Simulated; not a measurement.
# PbO3Os, HSE06: a self-consistent calculation at fixed positions

Program: an electronic-structure code (development build), plane waves with its own PAW datasets. The cell is a known structure type with other elements put in, at an estimated volume. It was generated, and needn't be a real material.

## Input

Lengths are in Å, energies in eV and positions fractional. Keys for the starting density, mixing and convergence are left out.

```yaml
crystal:
  lattice:
    - [2.91808, 2.921548, 0.0]
    - [2.91808, -2.921548, 0.0]
    - [0.0, 0.0, -4.096212]
  atoms:
    - { symbol: Pb, position: [0.0, 0.0, 0.0] }
    - { symbol: O, position: [0.482, 0.038, 0.5] }
    - { symbol: O, position: [0.962, 0.518, 0.5] }
    - { symbol: O, position: [0.48, 0.52, 0.0] }
    - { symbol: Os, position: [0.469, 0.531, 0.5], spin: 2.0 }
kpoints:
  mp_grid: { grid: [4, 4, 5], shift: [0, 0, 0] }
magnetization:
  spin_polarized: true
scf:
  occupations: { method: fermi_dirac }
hamiltonian:
  pseudopotentials: { kind: paw }
  xc: hse06
basis:
  ecutwfc: 420
```

## Result

- Free energy: -24993.2838 eV per cell, -4998.6568 eV per atom (its zero depends on the PAW datasets)
- Energy extrapolated to zero smearing: -24993.2664 eV per cell
- Valence electrons: 48
- k-points at the start of the run: 21
- Spin: collinear
- Total spin moment of the cell: about 2.0 μB

Electrons near each atom are the smooth valence density's integral over a sphere (radii in Å: Pb 1.40, O 0.95, Os 1.40). The spheres may overlap, only waves up to 11 Å⁻¹ are summed, and the values aren't ionic charges. The spin moments are the program's own, from other spheres that don't overlap.

| Atom | Electrons | Spin moment, μB |
|---|---|---|
| Pb 1 | 11.65 | 0.00 |
| O 2 | 5.67 | 0.17 |
| O 3 | 5.67 | 0.17 |
| O 4 | 5.68 | 0.19 |
| Os 5 | 14.87 | 1.02 |

Long-wave Fourier components of the smooth valence density, as its integral over the cell times exp(-iG·r), in electrons:

| h k l | d, Å | Re | Im |
|---|---|---|---|
| 0 1 0 | 4.129 | -6.87 | 2.21 |
| 1 0 0 | 4.129 | -6.87 | -2.21 |
| 0 0 1 | 4.096 | -7.01 | 0.00 |
| 1 -1 0 | 2.921 | 11.2 | 1.34 |
| 1 1 0 | 2.918 | 11.5 | 0.00 |
| 0 1 1 | 2.908 | 11.3 | -0.57 |
| 0 1 -1 | 2.908 | 11.3 | -0.57 |
| 1 0 1 | 2.908 | 11.3 | 0.57 |
| 1 0 -1 | 2.908 | 11.3 | 0.57 |
| 1 -1 1 | 2.378 | 9.95 | 0.90 |
| 1 -1 -1 | 2.378 | 9.95 | 0.90 |
| 1 1 1 | 2.377 | 9.94 | 0.00 |
| 1 1 -1 | 2.377 | 9.94 | 0.00 |
| 0 2 0 | 2.065 | 18.4 | -4.98 |

This state isn't known to be the ground state.
